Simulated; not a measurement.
# LaAs, ωPBEh: a self-consistent calculation at fixed positions

Program: an electronic-structure code (development build), plane waves with its own PAW datasets. The cell is strained, with displaced atoms. It was generated, and needn't be a real material.

## Input

Lengths are in Å, energies in eV and positions fractional. Keys for the starting density, mixing and convergence are left out.

```yaml
crystal:
  lattice:
    - [-0.031105, 3.013032, 3.008743]
    - [2.994475, -0.038258, 3.015895]
    - [3.012242, 3.037952, -0.056025]
  atoms:
    - { symbol: La, position: [0.989853, 0.028202, 0.985746] }
    - { symbol: As, position: [0.513884, 0.521202, 0.498386] }
kpoints:
  mp_grid: { grid: [3, 3, 3], shift: [0, 0, 0] }
magnetization:
  spin_polarized: false
scf:
  occupations: { method: fermi_dirac, width: 0.1191 }
hamiltonian:
  pseudopotentials: { kind: paw }
  xc: wpbeh
basis:
  ecutwfc: 420
```

## Result

The hybrid ran on the mesh above. Its free energy and density were then corrected to a 5×5×5 mesh, by adding the change that a PBE run showed between the two meshes.

- Free energy: -11110.4443 eV per cell, -5555.2222 eV per atom (its zero depends on the PAW datasets)
- Valence electrons: 26
- k-points at the start of the run: 14
- Spin: not polarised

Electrons near each atom are the smooth valence density's integral over a sphere (radii in Å: La 1.40, As 1.40). The spheres may overlap, only waves up to 11 Å⁻¹ are summed, and the values aren't ionic charges.

| Atom | Electrons |
|---|---|
| La 1 | 8.15 |
| As 2 | 14.28 |

Long-wave Fourier components of the smooth valence density, as its integral over the cell times exp(-iG·r), in electrons:

| h k l | d, Å | Re | Im |
|---|---|---|---|
| 0 0 1 | 3.542 | -6.19 | 0.35 |
| 0 1 0 | 3.514 | -6.14 | 0.60 |
| 1 0 0 | 3.504 | -6.13 | 1.31 |
| 1 1 1 | 3.456 | -5.92 | 2.22 |
| 1 0 1 | 3.044 | 14.2 | -0.20 |
| 1 1 0 | 3.039 | 14.0 | -2.71 |
| 0 1 1 | 3.019 | 14.1 | -1.61 |
| 0 1 -1 | 2.174 | 9.45 | -1.60 |
| 1 0 -1 | 2.159 | 9.46 | -0.79 |
| 1 -1 0 | 2.148 | 9.36 | 0.79 |
| 1 1 2 | 2.139 | 9.22 | -1.38 |
| 2 1 1 | 2.129 | 8.99 | -2.14 |
| 1 2 1 | 2.125 | 8.81 | -2.88 |
| 1 1 -1 | 1.850 | -5.30 | 1.28 |

This state isn't known to be the ground state.
